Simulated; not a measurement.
# Fe2Co6, r2SCAN: a self-consistent calculation at fixed positions

Program: an electronic-structure code (development build), plane waves with its own PAW datasets. The cell is a known structure type with other elements put in, at an estimated volume. It was generated, and needn't be a real material.

## Input

Lengths are in Å, energies in eV and positions fractional. Keys for the starting density, mixing and convergence are left out.

```yaml
crystal:
  lattice:
    - [2.910659, 0.0, 0.0]
    - [1.455329, -4.805523, 0.0]
    - [0.0, 0.0, -7.734587]
  atoms:
    - { symbol: Fe, position: [0.761, 0.478, 0.75] }
    - { symbol: Fe, position: [0.239, 0.522, 0.25] }
    - { symbol: Co, position: [0.4307, 0.1386, 0.75] }
    - { symbol: Co, position: [0.5693, 0.8614, 0.25] }
    - { symbol: Co, position: [0.1373, 0.7254, 0.9419] }
    - { symbol: Co, position: [0.8627, 0.2746, 0.4419] }
    - { symbol: Co, position: [0.8627, 0.2746, 0.0581] }
    - { symbol: Co, position: [0.1373, 0.7254, 0.5581] }
kpoints:
  mp_grid: { grid: [6, 4, 3], shift: [0.0, 0.5, 0.0] }
magnetization:
  spin_polarized: false
scf:
  occupations: { method: fermi_dirac, width: 0.0856 }
  lower_state_search: "off"
hamiltonian:
  pseudopotentials: { kind: paw }
  xc: r2scan
basis:
  ecutwfc: 500
```

## Result

- Free energy: -39750.3506 eV per cell, -4968.7938 eV per atom (its zero depends on the PAW datasets)
- Energy extrapolated to zero smearing: -39750.0400 eV per cell
- Valence electrons: 134
- k-points at the start of the run: 24
- Spin: not polarised

Electrons near each atom are the smooth valence density's integral over a sphere (radii in Å: Fe 1.40, Co 1.39). The spheres may overlap, only waves up to 11 Å⁻¹ are summed, and the values aren't ionic charges.

| Atom | Electrons |
|---|---|
| Fe 1 | 16.13 |
| Fe 2 | 16.13 |
| Co 3 | 16.59 |
| Co 4 | 16.59 |
| Co 5 | 16.41 |
| Co 6 | 16.41 |
| Co 7 | 16.41 |
| Co 8 | 16.41 |

Long-wave Fourier components of the smooth valence density, as its integral over the cell times exp(-iG·r), in electrons:

| h k l | d, Å | Re | Im |
|---|---|---|---|
| 0 1 0 | 4.806 | -17.4 | 0.00 |
| 0 1 1 | 4.082 | 5.35 | 0.00 |
| 0 1 -1 | 4.082 | -5.35 | 0.00 |
| 0 0 2 | 3.867 | -12.1 | 0.00 |
| 0 1 2 | 3.013 | 0.64 | 0.00 |
| 0 1 -2 | 3.013 | 0.64 | 0.00 |
| 1 0 0 | 2.786 | 11.0 | 0.00 |
| 1 1 0 | 2.786 | 11.0 | 0.00 |
| 1 0 1 | 2.621 | 1.63 | 0.00 |
| 1 0 -1 | 2.621 | -1.63 | 0.00 |
| 1 1 1 | 2.621 | -1.63 | 0.00 |
| 1 1 -1 | 2.621 | 1.63 | 0.00 |
| 0 2 0 | 2.403 | -26.9 | 0.00 |
| 0 2 1 | 2.295 | 20.5 | 0.00 |

This state isn't known to be the ground state.
